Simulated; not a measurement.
# Au8Ag3, PBE: a self-consistent calculation at fixed positions

Program: an electronic-structure code (development build), plane waves with its own PAW datasets. The cell is a crystal's, with a point defect. It was generated, and needn't be a real material.

## Input

Lengths are in Å, energies in eV and positions fractional. Keys for the starting density, mixing and convergence are left out.

```yaml
crystal:
  lattice:
    - [5.474716, 0.000762, 0.031512]
    - [-2.736698, 4.747626, -0.025055]
    - [0.051118, -0.017419, 8.932009]
  atoms:
    - { symbol: Au, position: [0.00312, 0.999889, 0.001483] }
    - { symbol: Au, position: [0.003598, 0.97715, 0.500036] }
    - { symbol: Au, position: [0.839919, 0.653936, 0.248213] }
    - { symbol: Au, position: [0.169879, 0.827172, 0.744164] }
    - { symbol: Au, position: [0.334586, 0.165585, 0.254806] }
    - { symbol: Au, position: [0.172985, 0.339659, 0.741226] }
    - { symbol: Au, position: [0.837033, 0.171974, 0.253562] }
    - { symbol: Au, position: [0.655143, 0.831856, 0.750954] }
    - { symbol: Ag, position: [0.338491, 0.674667, 0.075712] }
    - { symbol: Ag, position: [0.334501, 0.658259, 0.432289] }
    - { symbol: Ag, position: [0.657456, 0.33392, 0.932069] }
kpoints:
  mp_grid: { grid: [4, 4, 2], shift: [0.5, 0.0, 0.0] }
magnetization:
  spin_polarized: false
scf:
  occupations: { method: gaussian, width: 0.0256 }
  lower_state_search: "off"
hamiltonian:
  pseudopotentials: { kind: paw }
  xc: pbe
basis:
  ecutwfc: 420
```

## Result

- Free energy: -127964.6807 eV per cell, -11633.1528 eV per atom (its zero depends on the PAW datasets)
- Energy extrapolated to zero smearing: -127964.6790 eV per cell
- Valence electrons: 209
- k-points at the start of the run: 16
- Spin: not polarised

Electrons near each atom are the smooth valence density's integral over a sphere (radii in Å: Au 1.40, Ag 1.40). The spheres may overlap, only waves up to 11 Å⁻¹ are summed, and the values aren't ionic charges.

| Atom | Electrons |
|---|---|
| Au 1 | 17.84 |
| Au 2 | 17.88 |
| Au 3 | 17.90 |
| Au 4 | 17.90 |
| Au 5 | 17.89 |
| Au 6 | 17.86 |
| Au 7 | 17.89 |
| Au 8 | 17.87 |
| Ag 9 | 17.83 |
| Ag 10 | 17.83 |
| Ag 11 | 17.82 |

Long-wave Fourier components of the smooth valence density, as its integral over the cell times exp(-iG·r), in electrons:

| h k l | d, Å | Re | Im |
|---|---|---|---|
| 0 0 1 | 8.931 | 13.7 | -8.40 |
| 0 1 0 | 4.748 | 19.7 | 15.8 |
| 1 0 0 | 4.743 | 20.1 | -16.1 |
| 1 -1 0 | 4.742 | 20.1 | 10.6 |
| 0 0 2 | 4.466 | -30.5 | 9.10 |
| 1 -1 1 | 4.209 | -16.8 | -7.45 |
| 1 0 1 | 4.203 | 1.06 | 14.4 |
| 0 1 -1 | 4.199 | 4.29 | -16.0 |
| 0 1 1 | 4.186 | -15.6 | -8.97 |
| 1 0 -1 | 4.175 | -17.5 | 12.6 |
| 1 -1 -1 | 4.168 | 3.22 | -15.0 |
| 1 -1 2 | 3.271 | 13.1 | 0.64 |
| 1 0 2 | 3.264 | -10.7 | -12.7 |
| 0 1 -2 | 3.259 | -9.06 | 13.2 |

This state isn't known to be the ground state.
